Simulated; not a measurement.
# Cr2Ga4Se4, LDA: a self-consistent calculation at fixed positions

Program: an electronic-structure code (development build), plane waves with its own PAW datasets. The cell is a known structure type with other elements put in, at an estimated volume. It was generated, and needn't be a real material.

## Input

Lengths are in Å, energies in eV and positions fractional. Keys for the starting density, mixing and convergence are left out.

```yaml
crystal:
  lattice:
    - [0.0, 6.878809, 0.0]
    - [6.878809, 0.0, 0.0]
    - [3.439405, 3.439405, -5.07787]
  atoms:
    - { symbol: Cr, position: [0.021, 0.021, 0.958] }
    - { symbol: Cr, position: [0.771, 0.271, 0.458] }
    - { symbol: Ga, position: [0.61, 0.41, 0.18] }
    - { symbol: Ga, position: [0.16, 0.46, 0.68] }
    - { symbol: Ga, position: [0.21, 0.41, 0.18] }
    - { symbol: Ga, position: [0.16, 0.86, 0.68] }
    - { symbol: Se, position: [0.95, 0.67, 0.66] }
    - { symbol: Se, position: [0.42, 0.64, 0.16] }
    - { symbol: Se, position: [0.39, 0.67, 0.66] }
    - { symbol: Se, position: [0.42, 0.2, 0.16] }
kpoints:
  mp_grid: { grid: [3, 3, 4], shift: [0.5, 0.5, 0.0] }
magnetization:
  spin_polarized: false
scf:
  occupations: { method: gaussian, width: 0.1015 }
  lower_state_search: "off"
hamiltonian:
  pseudopotentials: { kind: paw }
  xc: lda
basis:
  ecutwfc: 420
```

## Result

- Free energy: -42990.0603 eV per cell, -4299.0060 eV per atom (its zero depends on the PAW datasets)
- Energy extrapolated to zero smearing: -42989.9452 eV per cell
- Valence electrons: 144
- k-points at the start of the run: 14
- Spin: not polarised

Electrons near each atom are the smooth valence density's integral over a sphere (radii in Å: Cr 1.40, Ga 1.40, Se 1.40). The spheres may overlap, only waves up to 11 Å⁻¹ are summed, and the values aren't ionic charges.

| Atom | Electrons |
|---|---|
| Cr 1 | 12.82 |
| Cr 2 | 12.82 |
| Ga 3 | 12.99 |
| Ga 4 | 12.99 |
| Ga 5 | 12.99 |
| Ga 6 | 12.99 |
| Se 7 | 15.64 |
| Se 8 | 15.65 |
| Se 9 | 15.65 |
| Se 10 | 15.64 |

Long-wave Fourier components of the smooth valence density, as its integral over the cell times exp(-iG·r), in electrons:

| h k l | d, Å | Re | Im |
|---|---|---|---|
| 0 1 0 | 5.695 | -31.1 | 2.17 |
| 1 0 0 | 5.695 | -2.17 | -31.1 |
| 0 1 1 | 5.695 | -31.1 | -2.17 |
| 1 0 1 | 5.695 | -2.17 | 31.1 |
| 1 1 0 | 3.513 | 29.6 | 12.8 |
| 1 1 2 | 3.513 | 29.6 | -12.8 |
| 1 -1 1 | 3.513 | 29.6 | -12.8 |
| 1 -1 -1 | 3.513 | 29.6 | 12.8 |
| 0 2 1 | 3.439 | 25.8 | 0.00 |
| 2 0 1 | 3.439 | 25.8 | 0.00 |
| 0 1 -1 | 3.037 | 42.1 | -18.2 |
| 1 0 -1 | 3.037 | -18.2 | -42.1 |
| 0 1 2 | 3.037 | 42.1 | 18.2 |
| 1 0 2 | 3.037 | -18.2 | 42.1 |

This state isn't known to be the ground state.
